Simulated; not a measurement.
# Cd6Lu2, PBE: a self-consistent calculation at fixed positions

Program: an electronic-structure code (development build), plane waves with its own PAW datasets. The cell is strained, with displaced atoms. It was generated, and needn't be a real material.

## Input

Lengths are in Å, energies in eV and positions fractional. Keys for the starting density, mixing and convergence are left out.

```yaml
crystal:
  lattice:
    - [3.700495, 5.451614, 0.007353]
    - [3.660583, -5.424518, -0.010506]
    - [0.002106, -0.008102, -4.950168]
  atoms:
    - { symbol: Cd, position: [0.296664, 0.131677, 0.733248] }
    - { symbol: Cd, position: [0.698566, 0.831371, 0.222379] }
    - { symbol: Cd, position: [0.130935, 0.302414, 0.243175] }
    - { symbol: Cd, position: [0.888955, 0.706212, 0.73037] }
    - { symbol: Lu, position: [0.3943, 0.612323, 0.712732] }
    - { symbol: Lu, position: [0.652446, 0.367327, 0.360254] }
    - { symbol: Cd, position: [0.838469, 0.168224, 0.756585] }
    - { symbol: Cd, position: [0.146922, 0.804365, 0.267708] }
kpoints:
  mp_grid: { grid: [3, 3, 4], shift: [0.5, 0.5, 0.0] }
magnetization:
  spin_polarized: false
scf:
  occupations: { method: fermi_dirac }
  lower_state_search: "off"
hamiltonian:
  pseudopotentials: { kind: paw }
  xc: pbe
basis:
  ecutwfc: 420
```

## Result

- Free energy: -78992.1090 eV per cell, -9874.0136 eV per atom (its zero depends on the PAW datasets)
- Energy extrapolated to zero smearing: -78992.0381 eV per cell
- Valence electrons: 170
- k-points at the start of the run: 19
- Spin: not polarised

Electrons near each atom are the smooth valence density's integral over a sphere (radii in Å: Cd 1.40, Lu 1.40). The spheres may overlap, only waves up to 11 Å⁻¹ are summed, and the values aren't ionic charges.

| Atom | Electrons |
|---|---|
| Cd 1 | 18.80 |
| Cd 2 | 18.79 |
| Cd 3 | 18.74 |
| Cd 4 | 18.85 |
| Lu 5 | 22.77 |
| Lu 6 | 22.84 |
| Cd 7 | 18.75 |
| Cd 8 | 18.72 |

Long-wave Fourier components of the smooth valence density, as its integral over the cell times exp(-iG·r), in electrons:

| h k l | d, Å | Re | Im |
|---|---|---|---|
| 1 0 0 | 6.117 | 4.88 | 3.68 |
| 0 1 0 | 6.075 | -6.98 | 1.93 |
| 1 -1 0 | 5.438 | 17.7 | -1.84 |
| 0 0 1 | 4.950 | -19.9 | 4.49 |
| 1 0 -1 | 3.850 | 2.31 | 2.67 |
| 1 0 1 | 3.846 | 14.9 | -8.85 |
| 0 1 1 | 3.842 | 12.1 | 7.06 |
| 0 1 -1 | 3.833 | 12.0 | 3.26 |
| 1 1 0 | 3.680 | 12.5 | -0.64 |
| 1 -1 -1 | 3.667 | 9.85 | 10.5 |
| 1 -1 1 | 3.655 | -4.13 | 19.5 |
| 2 -1 0 | 3.262 | -4.19 | -9.61 |
| 1 -2 0 | 3.243 | -4.21 | -9.10 |
| 2 0 0 | 3.058 | -32.3 | -1.24 |

This state isn't known to be the ground state.
